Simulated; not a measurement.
# Ge4Ca2Be4, PBEsol: a self-consistent calculation at fixed positions

Program: an electronic-structure code (development build), plane waves with its own PAW datasets. The cell is strained, with displaced atoms. It was generated, and needn't be a real material.

## Input

Lengths are in Å, energies in eV and positions fractional. Keys for the starting density, mixing and convergence are left out.

```yaml
crystal:
  lattice:
    - [3.980891, 0.002567, 0.000505]
    - [0.002567, 3.997353, 0.000631]
    - [0.001247, 0.001556, 9.818316]
  atoms:
    - { symbol: Ge, position: [0.25692, 0.261973, 0.35367] }
    - { symbol: Ge, position: [0.748785, 0.796002, 0.622395] }
    - { symbol: Ca, position: [0.256224, 0.276409, 0.737317] }
    - { symbol: Ca, position: [0.707802, 0.750782, 0.231587] }
    - { symbol: Be, position: [0.225886, 0.268689, 0.110386] }
    - { symbol: Be, position: [0.788598, 0.753736, 0.892941] }
    - { symbol: Ge, position: [0.752761, 0.236894, 0.998725] }
    - { symbol: Ge, position: [0.197097, 0.761069, 0.010986] }
    - { symbol: Be, position: [0.740577, 0.288927, 0.504487] }
    - { symbol: Be, position: [0.310178, 0.775448, 0.51954] }
kpoints:
  mp_grid: { grid: [5, 5, 2], shift: [0.0, 0.5, 0.0] }
magnetization:
  spin_polarized: false
scf:
  occupations: { method: fermi_dirac, width: 0.0368 }
  lower_state_search: "off"
hamiltonian:
  pseudopotentials: { kind: paw }
  xc: pbesol
basis:
  ecutwfc: 420
```

## Result

- Free energy: -20964.0583 eV per cell, -2096.4058 eV per atom (its zero depends on the PAW datasets)
- Energy extrapolated to zero smearing: -20964.0512 eV per cell
- Valence electrons: 84
- k-points at the start of the run: 26
- Spin: not polarised

Electrons near each atom are the smooth valence density's integral over a sphere (radii in Å: Ge 1.40, Ca 1.40, Be 1.31). The spheres may overlap, only waves up to 11 Å⁻¹ are summed, and the values aren't ionic charges.

| Atom | Electrons |
|---|---|
| Ge 1 | 12.99 |
| Ge 2 | 13.28 |
| Ca 3 | 8.53 |
| Ca 4 | 8.59 |
| Be 5 | 2.31 |
| Be 6 | 2.29 |
| Ge 7 | 13.29 |
| Ge 8 | 13.36 |
| Be 9 | 1.87 |
| Be 10 | 2.03 |

Long-wave Fourier components of the smooth valence density, as its integral over the cell times exp(-iG·r), in electrons:

| h k l | d, Å | Re | Im |
|---|---|---|---|
| 0 0 1 | 9.818 | 8.57 | -1.90 |
| 0 0 2 | 4.909 | 8.86 | -5.28 |
| 0 1 0 | 3.997 | 2.75 | -0.24 |
| 1 0 0 | 3.981 | 1.15 | 0.46 |
| 0 1 1 | 3.703 | -3.26 | 2.10 |
| 0 1 -1 | 3.702 | 3.26 | -1.40 |
| 1 0 1 | 3.689 | -0.59 | 2.14 |
| 1 0 -1 | 3.689 | 9.73 | -0.99 |
| 0 0 3 | 3.273 | 33.7 | 2.06 |
| 0 1 2 | 3.100 | 22.4 | -0.54 |
| 0 1 -2 | 3.099 | -17.1 | 6.27 |
| 1 0 2 | 3.092 | 21.9 | 3.69 |
| 1 0 -2 | 3.092 | -12.0 | 4.17 |
| 1 1 0 | 2.822 | -10.2 | 6.27 |

This state isn't known to be the ground state.
